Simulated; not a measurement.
# Fe2ScSnGe, PBE: a self-consistent calculation at fixed positions

Program: an electronic-structure code (development build), plane waves with its own PAW datasets. The cell is a crystal's, with a point defect. It was generated, and needn't be a real material.

## Input

Lengths are in Å, energies in eV and positions fractional. Keys for the starting density, mixing and convergence are left out.

```yaml
crystal:
  lattice:
    - [-0.112147, 3.982663, 0.03201]
    - [3.998965, -0.112147, -0.024223]
    - [1.974891, 1.893657, -5.128992]
  atoms:
    - { symbol: Fe, position: [0.752723, 0.234309, 0.4885] }
    - { symbol: Fe, position: [0.198869, 0.74881, 0.493669] }
    - { symbol: Sc, position: [0.981227, 0.983676, 0.024624] }
    - { symbol: Sn, position: [0.404478, 0.387187, 0.285127] }
    - { symbol: Ge, position: [0.653258, 0.633286, 0.743081] }
kpoints:
  mp_grid: { grid: [5, 5, 4], shift: [0.0, 0.0, 0.5] }
magnetization:
  spin_polarized: false
scf:
  occupations: { method: fermi_dirac }
  lower_state_search: "off"
hamiltonian:
  pseudopotentials: { kind: paw }
  xc: pbe
basis:
  ecutwfc: 420
```

## Result

- Free energy: -21414.1886 eV per cell, -4282.8377 eV per atom (its zero depends on the PAW datasets)
- Energy extrapolated to zero smearing: -21414.0972 eV per cell
- Valence electrons: 71
- k-points at the start of the run: 50
- Spin: not polarised

Electrons near each atom are the smooth valence density's integral over a sphere (radii in Å: Fe 1.40, Sc 1.40, Sn 1.40, Ge 1.40). The spheres may overlap, only waves up to 11 Å⁻¹ are summed, and the values aren't ionic charges.

| Atom | Electrons |
|---|---|
| Fe 1 | 16.40 |
| Fe 2 | 16.35 |
| Sc 3 | 9.42 |
| Sn 4 | 13.17 |
| Ge 5 | 13.39 |

Long-wave Fourier components of the smooth valence density, as its integral over the cell times exp(-iG·r), in electrons:

| h k l | d, Å | Re | Im |
|---|---|---|---|
| 0 0 1 | 5.132 | -22.7 | -1.96 |
| 0 1 1 | 3.737 | -6.41 | 0.37 |
| 1 0 0 | 3.728 | -2.47 | 4.99 |
| 0 1 0 | 3.708 | -5.99 | 2.60 |
| 1 0 1 | 3.689 | -8.56 | 1.27 |
| 1 -1 0 | 2.901 | 1.45 | -4.17 |
| 1 1 1 | 2.743 | 0.53 | -10.5 |
| 1 0 -1 | 2.614 | 14.2 | 0.98 |
| 0 1 2 | 2.613 | 20.5 | -5.07 |
| 0 1 -1 | 2.584 | 17.1 | 2.78 |
| 1 0 2 | 2.574 | 20.7 | -5.97 |
| 0 0 2 | 2.566 | 10.5 | 2.95 |
| 1 -1 -1 | 2.547 | 23.1 | 0.11 |
| 1 -1 1 | 2.504 | 23.5 | 4.52 |

This state isn't known to be the ground state.
